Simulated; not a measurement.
# TiN2Be2, PBE with spin-orbit coupling: a self-consistent calculation at fixed positions

Program: an electronic-structure code (development build), plane waves with its own PAW datasets. The cell is a known structure type with other elements put in, at an estimated volume. It was generated, and needn't be a real material.

## Input

Lengths are in Å, energies in eV and positions fractional. Keys for the starting density, mixing and convergence are left out.

```yaml
crystal:
  lattice:
    - [1.480779, 2.56478, 0.0]
    - [-1.480779, 2.56478, 0.0]
    - [0.0, 0.0, 5.098775]
  atoms:
    - { symbol: Ti, position: [0.0, 0.0, 0.0], spin: 1, spin_axis: [0.0, 0.0, 1.0] }
    - { symbol: "N", position: [0.33333, 0.33334, 0.2759] }
    - { symbol: "N", position: [0.66667, 0.66666, 0.7241] }
    - { symbol: Be, position: [0.33333, 0.33334, 0.622] }
    - { symbol: Be, position: [0.66667, 0.66666, 0.378] }
kpoints:
  mp_grid: { grid: [7, 7, 4], shift: [0.0, 0.0, 0.5] }
magnetization:
  noncollinear: true
  spin_orbit: true
scf:
  occupations: { method: fermi_dirac }
hamiltonian:
  pseudopotentials: { kind: paw_fr }
  xc: pbe
basis:
  ecutwfc: 420
```

## Result

- Free energy: -3458.4214 eV per cell, -691.6843 eV per atom (its zero depends on the PAW datasets)
- Energy extrapolated to zero smearing: -3458.3999 eV per cell
- Valence electrons: 26
- k-points at the start of the run: 24
- Spin: spinor wavefunctions, with every site's spin moment under 0.01 μB

Electrons near each atom are the smooth valence density's integral over a sphere (radii in Å: Ti 1.40, N 1.02, Be 1.31). The spheres may overlap, only waves up to 11 Å⁻¹ are summed, and the values aren't ionic charges.

| Atom | Electrons |
|---|---|
| Ti 1 | 11.46 |
| N 2 | 5.13 |
| N 3 | 5.13 |
| Be 4 | 3.59 |
| Be 5 | 3.59 |

Long-wave Fourier components of the smooth valence density, as its integral over the cell times exp(-iG·r), in electrons:

| h k l | d, Å | Re | Im |
|---|---|---|---|
| 0 0 1 | 5.099 | 6.57 | 0.00 |
| 0 1 0 | 2.565 | 3.03 | 0.00 |
| 1 0 0 | 2.565 | 3.03 | 0.00 |
| 1 1 0 | 2.565 | 3.03 | 0.00 |
| 0 0 2 | 2.549 | 0.77 | 0.00 |
| 1 1 1 | 2.291 | 10.5 | 0.00 |
| 1 1 -1 | 2.291 | 2.16 | 0.00 |
| 0 1 1 | 2.291 | 2.16 | 0.00 |
| 0 1 -1 | 2.291 | 10.5 | 0.00 |
| 1 0 1 | 2.291 | 2.16 | 0.00 |
| 1 0 -1 | 2.291 | 10.5 | 0.00 |
| 0 1 2 | 1.808 | 6.76 | 0.00 |
| 0 1 -2 | 1.808 | 4.82 | 0.00 |
| 1 0 2 | 1.808 | 6.76 | 0.00 |

This state isn't known to be the ground state.
